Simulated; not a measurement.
# FeSr2, HSE06: a self-consistent calculation at fixed positions

Program: an electronic-structure code (development build), plane waves with its own PAW datasets. The cell is a known structure type with other elements put in, then strained and with its atoms displaced. It was generated, and needn't be a real material.

## Input

Lengths are in Å, energies in eV and positions fractional. Keys for the starting density, mixing and convergence are left out.

```yaml
crystal:
  lattice:
    - [1.843797, 3.197394, -0.035879]
    - [-1.929645, 3.246958, -0.009343]
    - [-0.014192, -2.190237, 6.20145]
  atoms:
    - { symbol: Fe, position: [0.980697, 0.017215, 0.9916], spin: 4.0 }
    - { symbol: Sr, position: [0.577635, 0.597078, 0.748262] }
    - { symbol: Sr, position: [0.422309, 0.414257, 0.230413] }
kpoints:
  mp_grid: { grid: [3, 3, 2], shift: [0, 0, 0] }
magnetization:
  spin_polarized: true
scf:
  occupations: { method: fermi_dirac }
hamiltonian:
  pseudopotentials: { kind: paw }
  xc: hse06
basis:
  ecutwfc: 420
```

## Result

The hybrid ran on the mesh above. Its free energy and density were then corrected to a 6×6×3 mesh, by adding the change that a PBE run showed between the two meshes.

- Free energy: -11568.1195 eV per cell, -3856.0398 eV per atom (its zero depends on the PAW datasets)
- Valence electrons: 36
- k-points at the start of the run: 10
- Spin: collinear
- Total spin moment of the cell: about 2.1 μB

Electrons near each atom are the smooth valence density's integral over a sphere (radii in Å: Fe 1.40, Sr 1.40). The spheres may overlap, only waves up to 11 Å⁻¹ are summed, and the values aren't ionic charges. The spin moments are the program's own, from other spheres that don't overlap.

| Atom | Electrons | Spin moment, μB |
|---|---|---|
| Fe 1 | 15.80 | 2.30 |
| Sr 2 | 8.31 | -0.02 |
| Sr 3 | 8.32 | -0.02 |

Long-wave Fourier components of the smooth valence density, as its integral over the cell times exp(-iG·r), in electrons:

| h k l | d, Å | Re | Im |
|---|---|---|---|
| 0 0 1 | 6.186 | 15.6 | 0.84 |
| 0 1 0 | 3.246 | 3.55 | -0.99 |
| 1 1 -1 | 3.181 | 3.64 | 0.37 |
| 1 0 0 | 3.161 | 3.17 | 1.43 |
| 0 1 -1 | 3.099 | 16.2 | -2.36 |
| 0 0 2 | 3.093 | 2.24 | -0.03 |
| 1 0 -1 | 3.059 | 15.5 | 0.54 |
| 1 1 0 | 3.030 | 16.1 | 0.00 |
| 0 1 1 | 2.692 | 5.97 | -0.74 |
| 1 1 -2 | 2.663 | 6.02 | -0.20 |
| 1 0 1 | 2.621 | 6.39 | 1.56 |
| 0 1 -2 | 2.457 | 15.9 | -3.17 |
| 1 0 -2 | 2.455 | 16.4 | -0.71 |
| 1 1 1 | 2.416 | 16.0 | 0.84 |

This state isn't known to be the ground state.
